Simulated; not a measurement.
# Os2Hf2, r2SCAN: a self-consistent calculation at fixed positions

Program: an electronic-structure code (development build), plane waves with its own PAW datasets. The cell is strained, with displaced atoms. It was generated, and needn't be a real material.

## Input

Lengths are in Å, energies in eV and positions fractional. Keys for the starting density, mixing and convergence are left out.

```yaml
crystal:
  lattice:
    - [3.078292, 0.024168, -3.048586]
    - [-0.012114, 3.081694, -0.036282]
    - [3.221154, -0.048395, 3.191448]
  atoms:
    - { symbol: Os, position: [0.021504, 0.491673, 0.489206] }
    - { symbol: Os, position: [0.512949, 0.502807, 0.015232] }
    - { symbol: Hf, position: [0.985986, 0.021782, 0.006138] }
    - { symbol: Hf, position: [0.488394, 0.972765, 0.475291] }
kpoints:
  mp_grid: { grid: [4, 6, 4], shift: [0.5, 0.5, 0.0] }
magnetization:
  spin_polarized: false
scf:
  occupations: { method: methfessel_paxton, width: 0.2391 }
  lower_state_search: "off"
hamiltonian:
  pseudopotentials: { kind: paw }
  xc: r2scan
basis:
  ecutwfc: 500
```

## Result

- Free energy: -54262.8673 eV per cell, -13565.7168 eV per atom (its zero depends on the PAW datasets)
- Energy extrapolated to zero smearing: -54262.8656 eV per cell
- Valence electrons: 84
- k-points at the start of the run: 48
- Spin: not polarised

Electrons near each atom are the smooth valence density's integral over a sphere (radii in Å: Os 1.40, Hf 1.40). The spheres may overlap, only waves up to 11 Å⁻¹ are summed, and the values aren't ionic charges.

| Atom | Electrons |
|---|---|
| Os 1 | 15.32 |
| Os 2 | 15.35 |
| Hf 3 | 24.61 |
| Hf 4 | 24.67 |

Long-wave Fourier components of the smooth valence density, as its integral over the cell times exp(-iG·r), in electrons:

| h k l | d, Å | Re | Im |
|---|---|---|---|
| 0 0 1 | 4.533 | 0.21 | -6.19 |
| 1 0 0 | 4.332 | -0.10 | -0.34 |
| 1 0 1 | 3.147 | 16.5 | 7.37 |
| 1 0 -1 | 3.117 | 16.7 | 2.61 |
| 0 1 0 | 3.081 | 16.3 | 0.28 |
| 0 1 -1 | 2.575 | -0.07 | -2.50 |
| 1 1 0 | 2.524 | 0.42 | -4.59 |
| 0 1 1 | 2.523 | 0.56 | -5.86 |
| 1 -1 0 | 2.498 | -0.20 | 5.79 |
| 0 0 2 | 2.267 | 39.6 | 2.82 |
| 1 1 -1 | 2.217 | 39.3 | 0.12 |
| 1 -1 1 | 2.209 | 38.9 | 1.57 |
| 1 1 1 | 2.194 | 37.6 | 2.78 |
| 1 -1 -1 | 2.166 | 37.1 | -1.18 |

This state isn't known to be the ground state.
